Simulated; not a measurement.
# Al9Li9Si9, r2SCAN: a self-consistent calculation at fixed positions

Program: an electronic-structure code (development build), plane waves with its own PAW datasets. The cell is a slab in vacuum. It was generated, and needn't be a real material.

## Input

Lengths are in Å, energies in eV and positions fractional. Keys for the starting density, mixing and convergence are left out.

```yaml
crystal:
  lattice:
    - [4.119969, 0.0, 0.0]
    - [2.348921, -3.672914, 0.0]
    - [0.0, 0.0, 41.556527]
  atoms:
    - { symbol: Al, position: [0.283903, 0.289205, 0.073944] }
    - { symbol: Al, position: [0.601659, 0.574911, 0.156025] }
    - { symbol: Al, position: [0.935923, 0.901544, 0.237316] }
    - { symbol: Al, position: [0.320968, 0.186126, 0.32367] }
    - { symbol: Al, position: [0.623241, 0.526643, 0.41187] }
    - { symbol: Al, position: [0.003202, 0.786458, 0.492561] }
    - { symbol: Al, position: [0.337389, 0.16887, 0.571792] }
    - { symbol: Al, position: [0.693253, 0.466596, 0.661092] }
    - { symbol: Al, position: [0.9631, 0.801544, 0.746129] }
    - { symbol: Li, position: [0.615362, 0.586692, 0.033548] }
    - { symbol: Li, position: [0.986017, 0.906001, 0.113171] }
    - { symbol: Li, position: [0.339688, 0.280852, 0.201875] }
    - { symbol: Li, position: [0.648794, 0.569679, 0.280993] }
    - { symbol: Li, position: [0.978008, 0.827057, 0.365713] }
    - { symbol: Li, position: [0.287148, 0.180595, 0.449162] }
    - { symbol: Li, position: [0.660481, 0.478334, 0.534671] }
    - { symbol: Li, position: [0.004386, 0.789241, 0.618641] }
    - { symbol: Li, position: [0.377772, 0.093468, 0.702636] }
    - { symbol: Si, position: [0.260554, 0.297722, 0.011159] }
    - { symbol: Si, position: [0.684954, 0.573352, 0.094737] }
    - { symbol: Si, position: [0.950953, 0.913473, 0.175628] }
    - { symbol: Si, position: [0.353887, 0.17249, 0.26185] }
    - { symbol: Si, position: [0.636537, 0.549136, 0.342773] }
    - { symbol: Si, position: [0.993176, 0.84293, 0.429869] }
    - { symbol: Si, position: [0.336743, 0.143332, 0.51566] }
    - { symbol: Si, position: [0.719304, 0.485927, 0.595761] }
    - { symbol: Si, position: [0.05864, 0.768545, 0.679737] }
kpoints:
  mp_grid: { grid: [5, 5, 1], shift: [0.5, 0.0, 0.0] }
magnetization:
  spin_polarized: false
scf:
  occupations: { method: fermi_dirac }
  lower_state_search: "off"
hamiltonian:
  pseudopotentials: { kind: paw }
  xc: r2scan
basis:
  ecutwfc: 500
```

## Result

- Free energy: -12460.7736 eV per cell, -461.5101 eV per atom (its zero depends on the PAW datasets)
- Energy extrapolated to zero smearing: -12460.6916 eV per cell
- Valence electrons: 90
- k-points at the start of the run: 13
- Spin: not polarised

Electrons near each atom are the smooth valence density's integral over a sphere (radii in Å: Al 1.40, Li 1.40, Si 1.40). The spheres may overlap, only waves up to 11 Å⁻¹ are summed, and the values aren't ionic charges.

| Atom | Electrons |
|---|---|
| Al 1 | 2.18 |
| Al 2 | 2.11 |
| Al 3 | 2.14 |
| Al 4 | 2.10 |
| Al 5 | 2.08 |
| Al 6 | 2.03 |
| Al 7 | 2.20 |
| Al 8 | 2.08 |
| Al 9 | 1.60 |
| Li 10 | 2.83 |
| Li 11 | 2.94 |
| Li 12 | 2.97 |
| Li 13 | 2.93 |
| Li 14 | 2.84 |
| Li 15 | 2.89 |
| Li 16 | 2.97 |
| Li 17 | 2.87 |
| Li 18 | 2.77 |
| Si 19 | 2.84 |
| Si 20 | 3.50 |
| Si 21 | 3.47 |
| Si 22 | 3.49 |
| Si 23 | 3.41 |
| Si 24 | 3.51 |
| Si 25 | 3.52 |
| Si 26 | 3.39 |
| Si 27 | 3.47 |

Long-wave Fourier components of the smooth valence density, as its integral over the cell times exp(-iG·r), in electrons:

| h k l | d, Å | Re | Im |
|---|---|---|---|
| 0 0 1 | 41.556 | -17.9 | -19.1 |
| 0 0 2 | 20.778 | 1.16 | -18.7 |
| 0 0 3 | 13.852 | 5.99 | -5.30 |
| 0 0 4 | 10.389 | 0.82 | -0.68 |
| 0 0 5 | 8.311 | -2.85 | -3.51 |
| 0 0 6 | 6.926 | 0.85 | -4.52 |
| 0 0 7 | 5.937 | 2.92 | -0.12 |
| 0 0 8 | 5.195 | -1.19 | -0.09 |
| 0 0 9 | 4.617 | 2.21 | -1.44 |
| 0 0 10 | 4.156 | 2.69 | -2.23 |
| 0 0 11 | 3.778 | 4.66 | 5.08 |
| 1 1 0 | 3.711 | -1.93 | 1.03 |
| 1 1 1 | 3.696 | -0.12 | -0.89 |
| 1 1 -1 | 3.696 | 0.69 | -0.26 |

This state isn't known to be the ground state.
